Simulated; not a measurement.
# WC, PBE0: a self-consistent calculation at fixed positions

Program: an electronic-structure code (development build), plane waves with its own PAW datasets. The cell matches entry 2100651 of the Crystallography Open Database, at 1.006 times its volume per atom.

## Input

Lengths are in Å, energies in eV and positions fractional. Keys for the starting density, mixing and convergence are left out.

```yaml
crystal:
  lattice:
    - [2.90930047, 0.0, 0.0]
    - [-1.45465023, 2.51952675, 0.0]
    - [0.0, 0.0, 2.83355205]
  atoms:
    - { symbol: W, position: [0.0, 0.0, 0.0], spin: 1.0 }
    - { symbol: C, position: [0.6667, 0.3333, 0.5] }
kpoints:
  mp_grid: { grid: [4, 4, 4], shift: [0, 0, 0] }
magnetization:
  spin_polarized: true
scf:
  occupations: { method: fermi_dirac }
hamiltonian:
  pseudopotentials: { kind: paw }
  xc: pbe0
basis:
  ecutwfc: 420
```

## Result

The hybrid ran on the mesh above. Its free energy and density were then corrected to a 7×7×6 mesh, by adding the change that a PBE run showed between the two meshes.

- Free energy: -10634.6415 eV per cell, -5317.3208 eV per atom (its zero depends on the PAW datasets)
- Valence electrons: 18
- k-points at the start of the run: 21
- Spin: collinear
- Total spin moment of the cell: about 0.0 μB

Electrons near each atom are the smooth valence density's integral over a sphere (radii in Å: W 1.40, C 1.06). The spheres may overlap, only waves up to 11 Å⁻¹ are summed, and the values aren't ionic charges. The spin moments are the program's own, from other spheres that don't overlap.

| Atom | Electrons | Spin moment, μB |
|---|---|---|
| W 1 | 12.95 | -0.02 |
| C 2 | 4.11 | 0.00 |

Long-wave Fourier components of the smooth valence density, as its integral over the cell times exp(-iG·r), in electrons:

| h k l | d, Å | Re | Im |
|---|---|---|---|
| 0 0 1 | 2.834 | 4.57 | 0.00 |
| 1 -1 0 | 2.519 | 4.81 | -1.61 |
| 1 0 0 | 2.519 | 4.82 | 1.61 |
| 0 1 0 | 2.519 | 4.82 | -1.61 |
| 1 -1 1 | 1.883 | 3.88 | 0.91 |
| 1 -1 -1 | 1.883 | 3.88 | 0.91 |
| 1 0 1 | 1.883 | 3.88 | -0.91 |
| 1 0 -1 | 1.883 | 3.88 | -0.91 |
| 0 1 1 | 1.883 | 3.88 | 0.91 |
| 0 1 -1 | 1.883 | 3.88 | 0.91 |
| 1 -2 0 | 1.455 | 2.04 | 0.00 |
| 2 -1 0 | 1.455 | 2.04 | 0.00 |
| 1 1 0 | 1.455 | 2.05 | 0.00 |
| 0 0 2 | 1.417 | 1.83 | 0.00 |

This state isn't known to be the ground state.
